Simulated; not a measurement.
# Pd3Dy, PBE: a self-consistent calculation at fixed positions

Program: an electronic-structure code (development build), plane waves with its own PAW datasets. The cell is a known structure type with other elements put in, at an estimated volume. It was generated, and needn't be a real material.

## Input

Lengths are in Å, energies in eV and positions fractional. Keys for the starting density, mixing and convergence are left out.

```yaml
crystal:
  lattice:
    - [4.24849829, 0.0, 0.0]
    - [0.0, 4.24849829, 0.0]
    - [0.0, 0.0, 4.24849829]
  atoms:
    - { symbol: Pd, position: [0.0, 0.5, 0.5], spin: 1.0 }
    - { symbol: Pd, position: [0.5, 0.0, 0.5], spin: 1.0 }
    - { symbol: Pd, position: [0.5, 0.5, 0.0], spin: 1.0 }
    - { symbol: Dy, position: [0.0, 0.0, 0.0], spin: 5.0 }
kpoints:
  mp_grid: { grid: [4, 4, 4], shift: [0.5, 0.5, 0.5] }
magnetization:
  spin_polarized: true
  magnetic_field: 227.14
scf:
  occupations: { method: fermi_dirac }
hamiltonian:
  pseudopotentials: { kind: paw }
  xc: pbe
basis:
  ecutwfc: 420
```

## Result

- Free energy: -31526.9666 eV per cell, -7881.7417 eV per atom (its zero depends on the PAW datasets)
- Energy extrapolated to zero smearing: -31526.8290 eV per cell
- Valence electrons: 74
- k-points at the start of the run: 32 (the crystal's symmetry wasn't imposed)
- Spin: collinear
- Total spin moment of the cell: about 5.2 μB

Electrons near each atom are the smooth valence density's integral over a sphere (radii in Å: Pd 1.40, Dy 1.40). The spheres may overlap, only waves up to 11 Å⁻¹ are summed, and the values aren't ionic charges. The spin moments are the program's own, from other spheres that don't overlap.

| Atom | Electrons | Spin moment, μB |
|---|---|---|
| Pd 1 | 17.18 | 0.07 |
| Pd 2 | 17.18 | 0.07 |
| Pd 3 | 17.18 | 0.07 |
| Dy 4 | 17.82 | 4.85 |

Long-wave Fourier components of the smooth valence density, as its integral over the cell times exp(-iG·r), in electrons:

| h k l | d, Å | Re | Im |
|---|---|---|---|
| 0 0 1 | 4.248 | 0.93 | 0.00 |
| 0 1 0 | 4.248 | 0.93 | 0.00 |
| 1 0 0 | 4.248 | 0.93 | 0.00 |
| 0 1 1 | 3.004 | 0.89 | 0.00 |
| 0 1 -1 | 3.004 | 0.89 | 0.00 |
| 1 0 1 | 3.004 | 0.89 | 0.00 |
| 1 0 -1 | 3.004 | 0.89 | 0.00 |
| 1 1 0 | 3.004 | 0.89 | 0.00 |
| 1 -1 0 | 3.004 | 0.89 | 0.00 |
| 1 1 1 | 2.453 | 39.5 | 0.00 |
| 1 1 -1 | 2.453 | 39.5 | 0.00 |
| 1 -1 1 | 2.453 | 39.5 | 0.00 |
| 1 -1 -1 | 2.453 | 39.5 | 0.00 |
| 0 0 2 | 2.124 | 33.4 | 0.00 |

This state isn't known to be the ground state. An open f shell has many self-consistent states, and a run often ends in a higher one.
